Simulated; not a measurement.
# TeO4, a composed functional: a self-consistent calculation at fixed positions

Program: an electronic-structure code (development build), plane waves with its own PAW datasets. The system is an isolated atom, molecule or cluster in a periodic box.

## Input

Lengths are in Å, energies in eV and positions fractional. Keys for the starting density, mixing and convergence are left out.

```yaml
crystal:
  lattice:
    - [13.038172, 0.0, 0.0]
    - [0.0, 12.534318, 0.0]
    - [0.0, 0.0, 12.995786]
  atoms:
    - { symbol: Te, position: [0.515204339, 0.489103686, 0.505367757] }
    - { symbol: O, position: [0.475134483, 0.411478949, 0.393125607] }
    - { symbol: O, position: [0.391847594, 0.561649316, 0.549944556] }
    - { symbol: O, position: [0.608152406, 0.59240092, 0.472104581] }
    - { symbol: O, position: [0.556630845, 0.40759908, 0.606874393] }
kpoints:
  mp_grid: { grid: [1, 1, 1], shift: [0.0, 0.0, 0.0] }
magnetization:
  spin_polarized: false
scf:
  occupations: { method: fermi_dirac }
  lower_state_search: "off"
hamiltonian:
  pseudopotentials: { kind: paw }
  xc:
    exchange: { pbe: { weight: 1.0, kappa: 1.11, mu: 0.2766 } }
    correlation: pbesol
basis:
  ecutwfc: 420
```

## Result

- Free energy: -9333.1087 eV per cell, -1866.6217 eV per atom (its zero depends on the PAW datasets)
- Energy extrapolated to zero smearing: -9332.9118 eV per cell
- Valence electrons: 40
- k-points at the start of the run: 1
- Spin: not polarised

Electrons near each atom are the smooth valence density's integral over a sphere (radii in Å: Te 1.40, O 0.95). The spheres may overlap, only waves up to 11 Å⁻¹ are summed, and the values aren't ionic charges.

| Atom | Electrons |
|---|---|
| Te 1 | 15.37 |
| O 2 | 5.52 |
| O 3 | 5.41 |
| O 4 | 5.53 |
| O 5 | 5.62 |

Long-wave Fourier components of the smooth valence density, as its integral over the cell times exp(-iG·r), in electrons:

| h k l | d, Å | Re | Im |
|---|---|---|---|
| 1 0 0 | 13.038 | -35.8 | 2.59 |
| 0 0 1 | 12.996 | -35.9 | 1.32 |
| 0 1 0 | 12.534 | -35.5 | -1.93 |
| 1 0 1 | 9.204 | 31.9 | -3.31 |
| 1 0 -1 | 9.204 | 32.2 | -1.48 |
| 1 1 0 | 9.036 | 32.0 | 0.90 |
| 1 -1 0 | 9.036 | 31.8 | -4.84 |
| 0 1 1 | 9.022 | 32.1 | -0.64 |
| 0 1 -1 | 9.022 | 32.1 | 1.89 |
| 1 1 1 | 7.419 | -28.6 | 2.93 |
| 1 1 -1 | 7.419 | -28.7 | -2.45 |
| 1 -1 1 | 7.419 | -28.9 | 2.52 |
| 1 -1 -1 | 7.419 | -28.8 | 4.33 |
| 2 0 0 | 6.519 | 25.3 | -4.56 |

This state isn't known to be the ground state.
